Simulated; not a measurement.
# B2Na6Se6, r2SCAN: a self-consistent calculation at fixed positions

Program: an electronic-structure code (development build), plane waves with its own PAW datasets. The cell is a known structure type with other elements put in, then strained and with its atoms displaced. It was generated, and needn't be a real material.

## Input

Lengths are in Å, energies in eV and positions fractional. Keys for the starting density, mixing and convergence are left out.

```yaml
crystal:
  lattice:
    - [-0.056656, 7.051064, 0.001083]
    - [6.256489, -3.575918, -0.013187]
    - [-2.068941, 3.540964, -7.779376]
  atoms:
    - { symbol: B, position: [0.916185, 0.729046, 0.753171] }
    - { symbol: B, position: [0.079976, 0.256161, 0.227144] }
    - { symbol: Na, position: [0.623889, 0.310608, 0.506088] }
    - { symbol: Na, position: [0.796754, 0.18065, 0.006127] }
    - { symbol: Na, position: [0.399649, 0.702602, 0.507365] }
    - { symbol: Na, position: [0.184716, 0.795703, 0.003247] }
    - { symbol: Se, position: [0.694244, 0.763245, 0.735474] }
    - { symbol: Se, position: [0.335256, 0.241286, 0.244161] }
    - { symbol: Na, position: [0.522512, 0.481421, 0.017751] }
    - { symbol: Na, position: [0.032793, 0.972247, 0.462803] }
    - { symbol: Se, position: [0.214641, 0.987233, 0.747436] }
    - { symbol: Se, position: [0.904222, 0.471548, 0.757035] }
    - { symbol: Se, position: [0.834226, 0.971581, 0.241882] }
    - { symbol: Se, position: [0.084011, 0.514535, 0.241467] }
kpoints:
  mp_grid: { grid: [3, 3, 3], shift: [0.5, 0.0, 0.0] }
magnetization:
  spin_polarized: false
scf:
  occupations: { method: fermi_dirac }
  lower_state_search: "off"
hamiltonian:
  pseudopotentials: { kind: paw }
  xc: r2scan
basis:
  ecutwfc: 500
```

## Result

- Free energy: -42125.3491 eV per cell, -3008.9535 eV per atom (its zero depends on the PAW datasets)
- Energy extrapolated to zero smearing: -42125.3491 eV per cell
- Valence electrons: 156
- k-points at the start of the run: 14
- Spin: not polarised

Electrons near each atom are the smooth valence density's integral over a sphere (radii in Å: B 1.15, Na 1.40, Se 1.40). The spheres may overlap, only waves up to 11 Å⁻¹ are summed, and the values aren't ionic charges.

| Atom | Electrons |
|---|---|
| B 1 | 3.44 |
| B 2 | 3.32 |
| Na 3 | 8.18 |
| Na 4 | 8.19 |
| Na 5 | 8.23 |
| Na 6 | 8.22 |
| Se 7 | 15.44 |
| Se 8 | 15.34 |
| Na 9 | 8.30 |
| Na 10 | 8.27 |
| Se 11 | 15.23 |
| Se 12 | 15.38 |
| Se 13 | 15.29 |
| Se 14 | 15.38 |

Long-wave Fourier components of the smooth valence density, as its integral over the cell times exp(-iG·r), in electrons:

| h k l | d, Å | Re | Im |
|---|---|---|---|
| 0 0 1 | 7.784 | 1.80 | -2.56 |
| 0 1 0 | 6.027 | 1.92 | 3.52 |
| 1 -1 1 | 5.968 | 19.3 | -7.92 |
| 1 0 0 | 5.892 | 19.8 | 1.16 |
| 0 1 -1 | 5.480 | 21.9 | -3.28 |
| 1 -1 0 | 5.469 | 9.39 | -9.73 |
| 1 0 1 | 5.409 | -12.6 | -2.62 |
| 0 1 1 | 4.273 | -30.4 | -4.52 |
| 1 -1 2 | 4.236 | -10.3 | -0.34 |
| 1 0 -1 | 4.209 | 19.1 | 4.58 |
| 0 0 2 | 3.892 | -36.5 | -6.05 |
| 1 -1 -1 | 3.732 | -28.7 | 8.70 |
| 0 1 -2 | 3.725 | -2.34 | -4.28 |
| 1 0 2 | 3.712 | -27.0 | 5.85 |

This state isn't known to be the ground state.
